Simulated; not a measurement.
# Fe2Sb3, PBEsol: a self-consistent calculation at fixed positions

Program: an electronic-structure code (development build), plane waves with its own PAW datasets. The cell is a crystal's, with a point defect. It was generated, and needn't be a real material.

## Input

Lengths are in Å, energies in eV and positions fractional. Keys for the starting density, mixing and convergence are left out.

```yaml
crystal:
  lattice:
    - [5.793917, 0.078598, 0.056607]
    - [0.088095, 6.661917, -0.154192]
    - [0.03103, -0.07541, 3.336425]
  atoms:
    - { symbol: Fe, position: [0.014174, 0.977433, 0.014527] }
    - { symbol: Fe, position: [0.45459, 0.490931, 0.514165] }
    - { symbol: Sb, position: [0.205398, 0.364969, 0.024847] }
    - { symbol: Sb, position: [0.840607, 0.622909, 0.032503] }
    - { symbol: Sb, position: [0.679951, 0.107127, 0.533473] }
kpoints:
  mp_grid: { grid: [3, 3, 5], shift: [0.0, 0.0, 0.0] }
magnetization:
  spin_polarized: false
scf:
  occupations: { method: fermi_dirac }
  lower_state_search: "off"
hamiltonian:
  pseudopotentials: { kind: paw }
  xc: pbesol
basis:
  ecutwfc: 420
```

## Result

- Free energy: -28117.4203 eV per cell, -5623.4841 eV per atom (its zero depends on the PAW datasets)
- Energy extrapolated to zero smearing: -28117.2611 eV per cell
- Valence electrons: 77
- k-points at the start of the run: 23
- Spin: not polarised

Electrons near each atom are the smooth valence density's integral over a sphere (radii in Å: Fe 1.40, Sb 1.40). The spheres may overlap, only waves up to 11 Å⁻¹ are summed, and the values aren't ionic charges.

| Atom | Electrons |
|---|---|
| Fe 1 | 15.33 |
| Fe 2 | 15.66 |
| Sb 3 | 13.35 |
| Sb 4 | 13.09 |
| Sb 5 | 12.97 |

Long-wave Fourier components of the smooth valence density, as its integral over the cell times exp(-iG·r), in electrons:

| h k l | d, Å | Re | Im |
|---|---|---|---|
| 0 1 0 | 6.655 | -7.99 | -7.70 |
| 1 0 0 | 5.792 | 5.47 | 4.60 |
| 1 1 0 | 4.429 | 7.47 | 18.7 |
| 1 -1 0 | 4.311 | 24.5 | 3.48 |
| 0 0 1 | 3.333 | 9.51 | -1.50 |
| 0 2 0 | 3.327 | 24.8 | -4.54 |
| 0 1 -1 | 3.037 | 2.24 | 5.62 |
| 0 1 1 | 2.927 | 5.47 | 8.62 |
| 1 2 0 | 2.920 | 22.7 | 1.95 |
| 1 0 1 | 2.914 | 31.2 | -10.5 |
| 2 0 0 | 2.896 | 4.16 | 0.90 |
| 1 0 -1 | 2.864 | 33.3 | -2.29 |
| 1 -2 0 | 2.852 | -24.2 | -4.06 |
| 1 -1 1 | 2.696 | 11.2 | -11.7 |

This state isn't known to be the ground state.
